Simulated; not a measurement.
# PtC6N6Rb2, r2SCAN: a self-consistent calculation at fixed positions

Program: an electronic-structure code (development build), plane waves with its own PAW datasets. The cell is a known structure type with other elements put in, at an estimated volume. It was generated, and needn't be a real material.

## Input

Lengths are in Å, energies in eV and positions fractional. Keys for the starting density, mixing and convergence are left out.

```yaml
crystal:
  lattice:
    - [3.755869, 6.505353, 0.0]
    - [-3.755869, 6.505353, 0.0]
    - [0.0, 0.0, 6.768469]
  atoms:
    - { symbol: Pt, position: [0.0, 0.0, 0.0] }
    - { symbol: C, position: [0.2222, 0.0, 0.1748] }
    - { symbol: C, position: [0.7778, 0.2222, 0.1748] }
    - { symbol: C, position: [0.0, 0.7778, 0.1748] }
    - { symbol: C, position: [0.7778, 0.0, 0.8252] }
    - { symbol: C, position: [0.0, 0.2222, 0.8252] }
    - { symbol: C, position: [0.2222, 0.7778, 0.8252] }
    - { symbol: "N", position: [0.346, 0.0, 0.2753] }
    - { symbol: "N", position: [0.654, 0.346, 0.2753] }
    - { symbol: "N", position: [0.0, 0.654, 0.2753] }
    - { symbol: "N", position: [0.654, 0.0, 0.7247] }
    - { symbol: "N", position: [0.0, 0.346, 0.7247] }
    - { symbol: "N", position: [0.346, 0.654, 0.7247] }
    - { symbol: Rb, position: [0.33333, 0.33334, 0.5] }
    - { symbol: Rb, position: [0.66667, 0.66666, 0.5] }
kpoints:
  mp_grid: { grid: [3, 3, 3], shift: [0.0, 0.0, 0.5] }
magnetization:
  spin_polarized: false
scf:
  occupations: { method: cold, width: 0.021 }
  lower_state_search: "off"
hamiltonian:
  pseudopotentials: { kind: paw }
  xc: r2scan
basis:
  ecutwfc: 500
```

## Result

- Free energy: -22911.5965 eV per cell, -1527.4398 eV per atom (its zero depends on the PAW datasets)
- Energy extrapolated to zero smearing: -22911.5965 eV per cell
- Valence electrons: 90
- k-points at the start of the run: 7
- Spin: not polarised

Electrons near each atom are the smooth valence density's integral over a sphere (radii in Å: Pt 1.40, C 1.06, N 1.02, Rb 1.40). The spheres may overlap, only waves up to 11 Å⁻¹ are summed, and the values aren't ionic charges.

| Atom | Electrons |
|---|---|
| Pt 1 | 17.64 |
| C 2 | 4.68 |
| C 3 | 4.68 |
| C 4 | 4.68 |
| C 5 | 4.68 |
| C 6 | 4.68 |
| C 7 | 4.68 |
| N 8 | 5.33 |
| N 9 | 5.33 |
| N 10 | 5.33 |
| N 11 | 5.33 |
| N 12 | 5.33 |
| N 13 | 5.33 |
| Rb 14 | 7.48 |
| Rb 15 | 7.48 |

Long-wave Fourier components of the smooth valence density, as its integral over the cell times exp(-iG·r), in electrons:

| h k l | d, Å | Re | Im |
|---|---|---|---|
| 0 0 1 | 6.769 | 6.21 | 0.00 |
| 0 1 0 | 6.505 | 16.6 | 0.00 |
| 1 1 0 | 6.505 | 16.6 | 0.00 |
| 1 0 0 | 6.505 | 16.6 | 0.00 |
| 0 1 1 | 4.690 | 24.5 | 0.00 |
| 0 1 -1 | 4.690 | 24.5 | 0.00 |
| 1 0 1 | 4.690 | 24.5 | 0.00 |
| 1 0 -1 | 4.690 | 24.5 | 0.00 |
| 1 1 1 | 4.690 | 24.5 | 0.00 |
| 1 1 -1 | 4.690 | 24.5 | 0.00 |
| 1 2 0 | 3.756 | 8.35 | 0.00 |
| 1 -1 0 | 3.756 | 8.35 | 0.00 |
| 2 1 0 | 3.756 | 8.35 | 0.00 |
| 0 0 2 | 3.384 | -8.33 | 0.00 |

This state isn't known to be the ground state.
